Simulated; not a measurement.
# F6TiAg, r2SCAN: a self-consistent calculation at fixed positions

Program: an electronic-structure code (development build), plane waves with its own PAW datasets. The cell is strained, with displaced atoms. It was generated, and needn't be a real material.

## Input

Lengths are in Å, energies in eV and positions fractional. Keys for the starting density, mixing and convergence are left out.

```yaml
crystal:
  lattice:
    - [5.095233, -0.052187, -0.005285]
    - [-2.475244, 4.515284, 0.01623]
    - [-0.098824, -2.95051, 4.781936]
  atoms:
    - { symbol: F, position: [0.536828, 0.419201, 0.731627] }
    - { symbol: F, position: [0.374974, 0.509556, 0.278486] }
    - { symbol: Ti, position: [0.522126, 0.989926, 0.495798], spin: 1.0 }
    - { symbol: F, position: [0.299071, 0.894303, 0.759623] }
    - { symbol: F, position: [0.725795, 0.098725, 0.27218] }
    - { symbol: F, position: [0.86944, 0.127209, 0.68964] }
    - { symbol: F, position: [0.140873, 0.876697, 0.281549] }
    - { symbol: Ag, position: [0.021617, 0.013025, 0.001358] }
kpoints:
  mp_grid: { grid: [4, 5, 4], shift: [0.5, 0.5, 0.5] }
magnetization:
  spin_polarized: true
scf:
  occupations: { method: fermi_dirac }
hamiltonian:
  pseudopotentials: { kind: paw }
  xc: r2scan
basis:
  ecutwfc: 500
```

## Result

- Free energy: -14970.5266 eV per cell, -1871.3158 eV per atom (its zero depends on the PAW datasets)
- Energy extrapolated to zero smearing: -14970.4861 eV per cell
- Valence electrons: 73
- k-points at the start of the run: 40
- Spin: collinear
- Total spin moment of the cell: about 1.0 μB

Electrons near each atom are the smooth valence density's integral over a sphere (radii in Å: F 0.96, Ti 1.40, Ag 1.40). The spheres may overlap, only waves up to 11 Å⁻¹ are summed, and the values aren't ionic charges. The spin moments are the program's own, from other spheres that don't overlap.

| Atom | Electrons | Spin moment, μB |
|---|---|---|
| F 1 | 6.69 | 0.07 |
| F 2 | 6.77 | 0.08 |
| Ti 3 | 12.76 | 0.00 |
| F 4 | 6.73 | 0.11 |
| F 5 | 6.79 | 0.04 |
| F 6 | 6.81 | 0.01 |
| F 7 | 6.74 | 0.04 |
| Ag 8 | 17.86 | 0.58 |

Long-wave Fourier components of the smooth valence density, as the integral over the cell of the density times exp(-iG·r), in electrons:

| h k l | d, Å | Re | Im |
|---|---|---|---|
| 0 0 1 | 4.791 | 0.47 | -0.58 |
| 0 1 -1 | 4.271 | 0.68 | 0.20 |
| 1 -1 0 | 4.244 | 4.87 | 2.25 |
| 1 0 0 | 4.239 | 1.11 | -3.94 |
| 0 1 0 | 3.828 | 29.4 | -3.09 |
| 1 0 -1 | 3.786 | 24.0 | -1.87 |
| 1 -1 1 | 3.738 | 26.0 | -4.53 |
| 1 -1 -1 | 2.810 | 13.8 | -3.94 |
| 0 1 -2 | 2.789 | 17.8 | 0.66 |
| 1 0 1 | 2.788 | 15.3 | -5.77 |
| 1 1 -1 | 2.587 | 2.58 | -4.96 |
| 1 -2 1 | 2.574 | 6.17 | -0.18 |
| 2 -1 0 | 2.547 | 1.87 | -3.79 |
| 0 1 1 | 2.434 | 7.15 | 0.14 |

This state isn't known to be the ground state.
